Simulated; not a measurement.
# Hg2Cd2, a composed functional: a self-consistent calculation at fixed positions

Program: an electronic-structure code (development build), plane waves with its own PAW datasets. The cell is a known structure type with other elements put in, at an estimated volume. It was generated, and needn't be a real material.

## Input

Lengths are in Å, energies in eV and positions fractional. Keys for the starting density, mixing and convergence are left out.

```yaml
crystal:
  lattice:
    - [3.116266, 0.0, 0.0]
    - [0.0, 3.116266, 0.0]
    - [0.0, 0.0, 9.608486]
  atoms:
    - { symbol: Hg, position: [0.0, 0.5, 0.608] }
    - { symbol: Hg, position: [0.5, 0.0, 0.392] }
    - { symbol: Cd, position: [0.0, 0.5, 0.13] }
    - { symbol: Cd, position: [0.5, 0.0, 0.87] }
kpoints:
  mp_grid: { grid: [4, 4, 1], shift: [0, 0, 0] }
magnetization:
  spin_polarized: false
scf:
  occupations: { method: fermi_dirac }
hamiltonian:
  pseudopotentials: { kind: paw }
  xc:
    exchange: pbe
    correlation: pbe
    exx: { coeff: 0.489, omega: 0.267 }
basis:
  ecutwfc: 420
```

## Result

The hybrid ran on the mesh above. Its free energy and density were then corrected to a 6×6×2 mesh, by adding the change that a PBE run showed between the two meshes.

- Free energy: -44162.9636 eV per cell, -11040.7409 eV per atom (its zero depends on the PAW datasets)
- Valence electrons: 80
- k-points at the start of the run: 6
- Spin: not polarised

Electrons near each atom are the smooth valence density's integral over a sphere (radii in Å: Hg 1.40, Cd 1.40). The spheres may overlap, only waves up to 11 Å⁻¹ are summed, and the values aren't ionic charges.

| Atom | Electrons |
|---|---|
| Hg 1 | 18.59 |
| Hg 2 | 18.59 |
| Cd 3 | 18.64 |
| Cd 4 | 18.64 |

Long-wave Fourier components of the smooth valence density, as its integral over the cell times exp(-iG·r), in electrons:

| h k l | d, Å | Re | Im |
|---|---|---|---|
| 0 0 1 | 9.608 | -3.41 | 0.00 |
| 0 0 2 | 4.804 | 4.84 | 0.00 |
| 0 0 3 | 3.203 | -9.76 | 0.00 |
| 0 1 1 | 2.964 | 0.00 | 3.89 |
| 0 1 -1 | 2.964 | 0.00 | -3.89 |
| 1 0 1 | 2.964 | 0.00 | -3.89 |
| 1 0 -1 | 2.964 | 0.00 | 3.89 |
| 0 1 2 | 2.614 | 0.00 | 45.8 |
| 0 1 -2 | 2.614 | 0.00 | -45.8 |
| 1 0 2 | 2.614 | 0.00 | -45.8 |
| 1 0 -2 | 2.614 | 0.00 | 45.8 |
| 0 0 4 | 2.402 | -40.6 | 0.00 |
| 0 1 3 | 2.233 | 0.00 | -2.93 |
| 0 1 -3 | 2.233 | 0.00 | 2.93 |

This state isn't known to be the ground state.
